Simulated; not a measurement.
# Eu7O7, PBE: a self-consistent calculation at fixed positions

Program: an electronic-structure code (development build), plane waves with its own PAW datasets. The cell is a slab in vacuum. It was generated, and needn't be a real material.

## Input

Lengths are in Å, energies in eV and positions fractional. Keys for the starting density, mixing and convergence are left out.

```yaml
crystal:
  lattice:
    - [5.250482, 0.0, 0.0]
    - [-0.08956, 3.674071, 0.0]
    - [0.0, 0.0, 28.07572779]
  atoms:
    - { symbol: Eu, position: [0.26342, 0.737295, 0.30335855] }
    - { symbol: Eu, position: [0.75978, 0.261325, 0.36796658] }
    - { symbol: Eu, position: [0.230888, 0.749912, 0.43388639] }
    - { symbol: Eu, position: [0.734832, 0.262391, 0.49792549] }
    - { symbol: Eu, position: [0.201937, 0.765363, 0.5630118] }
    - { symbol: Eu, position: [0.725668, 0.2959, 0.62762538] }
    - { symbol: Eu, position: [0.200187, 0.802635, 0.69724739] }
    - { symbol: O, position: [0.739239, 0.757392, 0.30275262] }
    - { symbol: O, position: [0.241748, 0.27407, 0.36879083] }
    - { symbol: O, position: [0.730617, 0.749397, 0.43412229] }
    - { symbol: O, position: [0.229679, 0.275043, 0.49695045] }
    - { symbol: O, position: [0.714057, 0.778953, 0.56404512] }
    - { symbol: O, position: [0.212818, 0.287257, 0.62910275] }
    - { symbol: O, position: [0.71099, 0.760689, 0.69426398] }
kpoints:
  mp_grid: { grid: [4, 5, 1], shift: [0.0, 0.0, 0.0] }
magnetization:
  spin_polarized: false
scf:
  occupations: { method: fermi_dirac }
  lower_state_search: "off"
hamiltonian:
  pseudopotentials: { kind: paw }
  xc: pbe
efield:
  axis: 3
  dipole_correction: true
basis:
  ecutwfc: 420
```

## Result

- Free energy: -65308.8041 eV per cell, -4664.9146 eV per atom (its zero depends on the PAW datasets)
- Energy extrapolated to zero smearing: -65306.0042 eV per cell
- Valence electrons: 161
- k-points at the start of the run: 11
- Spin: not polarised

Electrons near each atom are the smooth valence density's integral over a sphere (radii in Å: Eu 1.40, O 0.95). The spheres may overlap, only waves up to 11 Å⁻¹ are summed, and the values aren't ionic charges.

| Atom | Electrons |
|---|---|
| Eu 1 | 14.73 |
| Eu 2 | 14.74 |
| Eu 3 | 14.79 |
| Eu 4 | 14.78 |
| Eu 5 | 14.77 |
| Eu 6 | 14.73 |
| Eu 7 | 14.70 |
| O 8 | 5.50 |
| O 9 | 5.57 |
| O 10 | 5.56 |
| O 11 | 5.57 |
| O 12 | 5.57 |
| O 13 | 5.55 |
| O 14 | 5.49 |

Long-wave Fourier components of the smooth valence density, as its integral over the cell times exp(-iG·r), in electrons:

| h k l | d, Å | Re | Im |
|---|---|---|---|
| 0 0 1 | 28.076 | -111 | -1.09 |
| 0 0 2 | 14.038 | 15.3 | 1.05 |
| 0 0 3 | 9.359 | 33.4 | -0.02 |
| 0 0 4 | 7.019 | -13.2 | -0.76 |
| 0 0 5 | 5.615 | -18.2 | 0.40 |
| 1 0 0 | 5.249 | 4.82 | -6.47 |
| 1 0 1 | 5.160 | -3.96 | 3.57 |
| 1 0 -1 | 5.160 | -3.05 | -3.17 |
| 1 0 2 | 4.917 | 1.95 | 5.90 |
| 1 0 -2 | 4.917 | -0.03 | 9.88 |
| 0 0 6 | 4.679 | 12.9 | 0.81 |
| 1 0 3 | 4.578 | -0.65 | -4.67 |
| 1 0 -3 | 4.578 | 1.72 | -1.10 |
| 1 0 4 | 4.204 | 0.01 | -7.43 |

This state isn't known to be the ground state.
